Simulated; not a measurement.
# O3VLa, PBE +U: a self-consistent calculation at fixed positions

Program: an electronic-structure code (development build), plane waves with its own PAW datasets. The cell is a crystal's, with a point defect. It was generated, and needn't be a real material.

## Input

Lengths are in Å, energies in eV and positions fractional. Keys for the starting density, mixing and convergence are left out.

```yaml
crystal:
  lattice:
    - [4.126042, -0.082993, 0.002384]
    - [-0.082993, 3.802816, -0.013133]
    - [0.002384, -0.013133, 3.855999]
  atoms:
    - { symbol: O, position: [0.506073, 0.503006, 0.9866] }
    - { symbol: O, position: [0.01464, 0.503666, 0.498039] }
    - { symbol: V, position: [0.505485, 0.008965, 0.49645], spin: 0.19 }
    - { symbol: La, position: [0.001503, 0.028323, 0.995628] }
    - { symbol: O, position: [0.513951, 0.495146, 0.504156] }
kpoints:
  mp_grid: { grid: [5, 5, 5], shift: [0.5, 0.5, 0.0] }
magnetization:
  spin_polarized: true
scf:
  occupations: { method: fermi_dirac, width: 0.0257 }
hamiltonian:
  pseudopotentials: { kind: paw }
  xc: pbe
  hubbard:
    projectors: all-electron-ortho-atomic
    sites: [{ species: V, l: d, u_eff: 2.95 }]
basis:
  ecutwfc: 420
```

## Result

- Free energy: -10858.2414 eV per cell, -2171.6483 eV per atom (its zero depends on the PAW datasets)
- Valence electrons: 42
- Spin: collinear
- Total spin moment of the cell: about 3.6 μB

Electrons near each atom are the smooth valence density's integral over a sphere (radii in Å: O 0.95, V 1.40, La 1.40). The spheres may overlap, only waves up to 11 Å⁻¹ are summed, and the values aren't ionic charges. The spin moments are the program's own, from other spheres that don't overlap.

| Atom | Electrons | Spin moment, μB |
|---|---|---|
| O 1 | 5.49 | 0.09 |
| O 2 | 5.51 | 0.14 |
| V 3 | 12.74 | 1.91 |
| La 4 | 8.35 | 0.20 |
| O 5 | 5.63 | -0.10 |

Eigenvalues of the Hubbard occupation matrices (spin up; spin down):

- V 3 3d: 0.16 0.48 0.87 0.87 0.89; 0.03 0.05 0.06 0.08 0.21

Long-wave Fourier components of the smooth valence density, as the integral over the cell of the density times exp(-iG·r), in electrons:

| h k l | d, Å | Re | Im |
|---|---|---|---|
| 1 0 0 | 4.123 | -8.87 | 0.46 |
| 0 0 1 | 3.856 | -8.97 | 0.41 |
| 0 1 0 | 3.800 | 0.22 | -1.50 |
| 1 -1 0 | 2.855 | -0.33 | 0.15 |
| 1 0 1 | 2.818 | 7.32 | -0.35 |
| 1 0 -1 | 2.815 | 7.21 | 0.10 |
| 1 1 0 | 2.738 | -0.47 | 0.11 |
| 0 1 -1 | 2.716 | -0.43 | 0.43 |
| 0 1 1 | 2.697 | -0.46 | -0.50 |
| 1 -1 1 | 2.301 | 12.6 | 1.26 |
| 1 -1 -1 | 2.288 | 12.4 | 0.00 |
| 1 1 -1 | 2.237 | 11.9 | -1.98 |
| 1 1 1 | 2.228 | 12.0 | -0.76 |
| 2 0 0 | 2.062 | 16.7 | -1.80 |

This state isn't known to be the ground state.
